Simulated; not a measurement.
# Mg2Li2O4H8, r2SCAN: a self-consistent calculation at fixed positions

Program: an electronic-structure code (development build), plane waves with its own PAW datasets. The cell is a known structure type with other elements put in, at an estimated volume. It was generated, and needn't be a real material.

## Input

Lengths are in Å, energies in eV and positions fractional. Keys for the starting density, mixing and convergence are left out.

```yaml
crystal:
  lattice:
    - [4.851512, 0.0, 0.0]
    - [2.376102, 5.603194, 0.0]
    - [0.999817, 2.748034, 5.467104]
  atoms:
    - { symbol: Mg, position: [0.25309, 0.13252, 0.22338] }
    - { symbol: Mg, position: [0.74691, 0.86748, 0.77662] }
    - { symbol: Li, position: [0.297, 0.406, 0.48] }
    - { symbol: Li, position: [0.703, 0.594, 0.52] }
    - { symbol: O, position: [0.985, 0.7067, 0.308] }
    - { symbol: O, position: [0.015, 0.2933, 0.692] }
    - { symbol: O, position: [0.606, 0.4825, 0.3072] }
    - { symbol: O, position: [0.394, 0.5175, 0.6928] }
    - { symbol: H, position: [0.979161, 0.710554, 0.167861] }
    - { symbol: H, position: [0.020839, 0.289446, 0.832139] }
    - { symbol: H, position: [0.071801, 0.81468, 0.287168] }
    - { symbol: H, position: [0.928199, 0.18532, 0.712832] }
    - { symbol: H, position: [0.564661, 0.62891, 0.172618] }
    - { symbol: H, position: [0.435339, 0.37109, 0.827382] }
    - { symbol: H, position: [0.72709, 0.363156, 0.263887] }
    - { symbol: H, position: [0.27291, 0.636844, 0.736113] }
kpoints:
  mp_grid: { grid: [4, 4, 4], shift: [0.0, 0.0, 0.0] }
magnetization:
  spin_polarized: false
scf:
  occupations: { method: cold, width: 0.2831 }
  lower_state_search: "off"
hamiltonian:
  pseudopotentials: { kind: paw }
  xc: r2scan
basis:
  ecutwfc: 500
```

## Result

- Free energy: -6659.2799 eV per cell, -416.2050 eV per atom (its zero depends on the PAW datasets)
- Energy extrapolated to zero smearing: -6659.2833 eV per cell
- Valence electrons: 58
- k-points at the start of the run: 36
- Spin: not polarised

Electrons near each atom are the smooth valence density's integral over a sphere (radii in Å: Mg 1.40, Li 1.40, O 0.95, H 0.66). The spheres may overlap, only waves up to 11 Å⁻¹ are summed, and the values aren't ionic charges.

| Atom | Electrons |
|---|---|
| Mg 1 | 8.88 |
| Mg 2 | 8.88 |
| Li 3 | 4.65 |
| Li 4 | 4.65 |
| O 5 | 6.29 |
| O 6 | 6.29 |
| O 7 | 6.29 |
| O 8 | 6.29 |
| H 9 | 1.39 |
| H 10 | 1.39 |
| H 11 | 1.39 |
| H 12 | 1.39 |
| H 13 | 1.39 |
| H 14 | 1.39 |
| H 15 | 1.38 |
| H 16 | 1.38 |

Long-wave Fourier components of the smooth valence density, as its integral over the cell times exp(-iG·r), in electrons:

| h k l | d, Å | Re | Im |
|---|---|---|---|
| 0 0 1 | 5.467 | -8.80 | 0.00 |
| 0 1 0 | 5.006 | -7.92 | 0.00 |
| 0 1 1 | 4.967 | 8.24 | 0.00 |
| 1 0 0 | 4.465 | 1.74 | 0.00 |
| 1 1 0 | 4.161 | -6.28 | 0.00 |
| 1 1 1 | 4.060 | -8.65 | 0.00 |
| 1 0 -1 | 3.506 | 7.81 | 0.00 |
| 1 0 1 | 3.412 | -7.23 | 0.00 |
| 0 1 -1 | 3.069 | 10.0 | 0.00 |
| 0 1 2 | 3.042 | -9.60 | 0.00 |
| 1 2 1 | 2.946 | 0.94 | 0.00 |
| 1 -1 -1 | 2.878 | 22.8 | 0.00 |
| 1 1 -1 | 2.866 | 2.54 | 0.00 |
| 1 -1 0 | 2.858 | 17.7 | 0.00 |

This state isn't known to be the ground state.
